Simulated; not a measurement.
# Hf12N3Si12, PBE: a self-consistent calculation at fixed positions

Program: an electronic-structure code (development build), plane waves with its own PAW datasets. The cell is a slab in vacuum. It was generated, and needn't be a real material.

## Input

Lengths are in Å, energies in eV and positions fractional. Keys for the starting density, mixing and convergence are left out.

```yaml
crystal:
  lattice:
    - [5.178113, 0.0, 0.0]
    - [2.421447, -8.254545, 0.0]
    - [0.0, 0.0, 21.211827]
  atoms:
    - { symbol: Hf, position: [0.996492, 0.458015, 0.137783] }
    - { symbol: Hf, position: [0.24863, 0.481303, 0.30848] }
    - { symbol: Hf, position: [0.466616, 0.596046, 0.472212] }
    - { symbol: Hf, position: [0.145892, 0.626421, 0.001372] }
    - { symbol: Hf, position: [0.363428, 0.731224, 0.170417] }
    - { symbol: Hf, position: [0.620712, 0.771401, 0.330227] }
    - { symbol: Hf, position: [0.382459, 0.162444, 0.038311] }
    - { symbol: Hf, position: [0.595258, 0.222784, 0.187559] }
    - { symbol: Hf, position: [0.799871, 0.339535, 0.366833] }
    - { symbol: Hf, position: [0.799054, 0.9304, 0.114495] }
    - { symbol: Hf, position: [0.99921, 0.980738, 0.287028] }
    - { symbol: Hf, position: [0.266502, 0.995682, 0.445315] }
    - { symbol: "N", position: [0.165583, 0.076843, 0.150773] }
    - { symbol: "N", position: [0.442129, 0.136388, 0.318137] }
    - { symbol: "N", position: [0.618914, 0.211234, 0.488659] }
    - { symbol: Si, position: [0.49383, 0.437216, 0.083803] }
    - { symbol: Si, position: [0.73091, 0.492403, 0.271996] }
    - { symbol: Si, position: [0.98247, 0.574703, 0.421333] }
    - { symbol: Si, position: [0.693141, 0.645848, 0.052785] }
    - { symbol: Si, position: [0.954288, 0.704057, 0.210422] }
    - { symbol: Si, position: [0.155352, 0.762689, 0.384927] }
    - { symbol: Si, position: [0.842971, 0.181028, 0.078977] }
    - { symbol: Si, position: [0.074075, 0.268438, 0.248978] }
    - { symbol: Si, position: [0.32534, 0.330639, 0.406794] }
    - { symbol: Si, position: [0.301682, 0.904206, 0.062733] }
    - { symbol: Si, position: [0.544799, 0.958739, 0.224214] }
    - { symbol: Si, position: [0.769579, 0.025205, 0.390161] }
kpoints:
  mp_grid: { grid: [4, 2, 1], shift: [0.0, 0.0, 0.0] }
magnetization:
  spin_polarized: false
scf:
  occupations: { method: fermi_dirac }
  lower_state_search: "off"
hamiltonian:
  pseudopotentials: { kind: paw }
  xc: pbe
basis:
  ecutwfc: 420
```

## Result

- Free energy: -197428.3447 eV per cell, -7312.1609 eV per atom (its zero depends on the PAW datasets)
- Energy extrapolated to zero smearing: -197428.0500 eV per cell
- Valence electrons: 375
- k-points at the start of the run: 6
- Spin: not polarised

Electrons near each atom are the smooth valence density's integral over a sphere (radii in Å: Hf 1.40, N 1.02, Si 1.40). The spheres may overlap, only waves up to 11 Å⁻¹ are summed, and the values aren't ionic charges.

| Atom | Electrons |
|---|---|
| Hf 1 | 24.00 |
| Hf 2 | 24.23 |
| Hf 3 | 23.83 |
| Hf 4 | 23.82 |
| Hf 5 | 24.09 |
| Hf 6 | 24.03 |
| Hf 7 | 24.05 |
| Hf 8 | 24.08 |
| Hf 9 | 24.19 |
| Hf 10 | 24.26 |
| Hf 11 | 24.04 |
| Hf 12 | 23.76 |
| N 13 | 4.46 |
| N 14 | 4.43 |
| N 15 | 4.29 |
| Si 16 | 3.62 |
| Si 17 | 3.87 |
| Si 18 | 3.75 |
| Si 19 | 3.55 |
| Si 20 | 3.72 |
| Si 21 | 3.89 |
| Si 22 | 3.82 |
| Si 23 | 3.65 |
| Si 24 | 3.60 |
| Si 25 | 3.58 |
| Si 26 | 3.70 |
| Si 27 | 3.53 |

Long-wave Fourier components of the smooth valence density, as its integral over the cell times exp(-iG·r), in electrons:

| h k l | d, Å | Re | Im |
|---|---|---|---|
| 0 0 1 | 21.212 | 12.9 | -233 |
| 0 0 2 | 10.606 | 1.28 | -1.57 |
| 0 1 0 | 8.255 | -4.95 | 10.6 |
| 0 1 1 | 7.693 | 5.64 | -7.08 |
| 0 1 -1 | 7.693 | 4.46 | 0.78 |
| 0 0 3 | 7.071 | 9.04 | -67.8 |
| 0 1 2 | 6.514 | -12.4 | -7.42 |
| 0 1 -2 | 6.514 | -1.85 | 20.5 |
| 0 1 3 | 5.370 | -17.3 | -9.24 |
| 0 1 -3 | 5.370 | -4.30 | 4.86 |
| 0 0 4 | 5.303 | -12.9 | -6.17 |
| 1 0 0 | 4.969 | -20.3 | -25.8 |
| 1 1 0 | 4.912 | 16.8 | 16.7 |
| 1 0 1 | 4.838 | 31.2 | -5.06 |

This state isn't known to be the ground state.
